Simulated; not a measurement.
# Ba2Ti2O6, PBE +U: a self-consistent calculation at fixed positions

Program: an electronic-structure code (development build), plane waves with its own PAW datasets. The cell matches entry 9014774 of the Crystallography Open Database, at 0.976 times its volume per atom.

## Input

Lengths are in Å, energies in eV and positions fractional. Keys for the starting density, mixing and convergence are left out.

```yaml
crystal:
  lattice:
    - [-3.95826731, 0.0, 0.0]
    - [0.0, -5.62391413, 5.63681074]
    - [0.0, 2.81195707, 2.81840537]
  atoms:
    - { symbol: Ba, position: [0.0, 0.0, 0.0] }
    - { symbol: Ba, position: [0.0, 0.5, 0.0] }
    - { symbol: Ti, position: [0.5, 0.255, 0.51] }
    - { symbol: Ti, position: [0.5, 0.755, 0.51] }
    - { symbol: O, position: [0.0, 0.245, 0.49] }
    - { symbol: O, position: [0.0, 0.745, 0.49] }
    - { symbol: O, position: [0.5, 0.492, 0.49] }
    - { symbol: O, position: [0.5, 0.992, 0.49] }
    - { symbol: O, position: [0.5, 0.245, 0.984] }
    - { symbol: O, position: [0.5, 0.745, 0.984] }
kpoints:
  mp_grid: { grid: [5, 3, 5], shift: [0.5, 0.0, 0.5] }
magnetization:
  spin_polarized: true
scf:
  occupations: { method: cold, width: 0.0576 }
hamiltonian:
  pseudopotentials: { kind: paw }
  xc: pbe
  hubbard:
    projectors: all-electron-ortho-atomic
    sites: [{ species: Ti, l: d, u_eff: 2.85 }]
basis:
  ecutwfc: 420
```

## Result

- Free energy: -20314.0415 eV per cell, -2031.4041 eV per atom (its zero depends on the PAW datasets)
- Energy extrapolated to zero smearing: -20314.0415 eV per cell
- Valence electrons: 80
- k-points at the start of the run: 24
- Spin: collinear, with every site's spin moment under 0.01 μB

Electrons near each atom are the smooth valence density's integral over a sphere (radii in Å: Ba 1.40, Ti 1.40, O 0.95). The spheres may overlap, only waves up to 11 Å⁻¹ are summed, and the values aren't ionic charges.

| Atom | Electrons |
|---|---|
| Ba 1 | 7.47 |
| Ba 2 | 7.47 |
| Ti 3 | 11.85 |
| Ti 4 | 11.85 |
| O 5 | 5.74 |
| O 6 | 5.74 |
| O 7 | 5.74 |
| O 8 | 5.74 |
| O 9 | 5.74 |
| O 10 | 5.74 |

Long-wave Fourier components of the smooth valence density, as its integral over the cell times exp(-iG·r), in electrons:

| h k l | d, Å | Re | Im |
|---|---|---|---|
| 0 0 1 | 3.981 | -16.9 | 0.85 |
| 0 2 0 | 3.981 | -16.9 | 0.85 |
| 1 0 0 | 3.958 | -16.9 | 0.00 |
| 0 2 1 | 2.818 | 11.0 | -3.52 |
| 0 2 -1 | 2.812 | 10.9 | 0.00 |
| 1 0 1 | 2.807 | 10.9 | -1.76 |
| 1 0 -1 | 2.807 | 10.9 | 1.76 |
| 1 2 0 | 2.807 | 10.9 | -1.76 |
| 1 -2 0 | 2.807 | 10.9 | 1.76 |
| 1 2 1 | 2.296 | 13.9 | 4.74 |
| 1 -2 -1 | 2.296 | 13.9 | -4.74 |
| 1 2 -1 | 2.292 | 14.0 | 0.00 |
| 1 -2 1 | 2.292 | 14.0 | 0.00 |
| 0 0 2 | 1.991 | 29.1 | 1.59 |

This state isn't known to be the ground state.
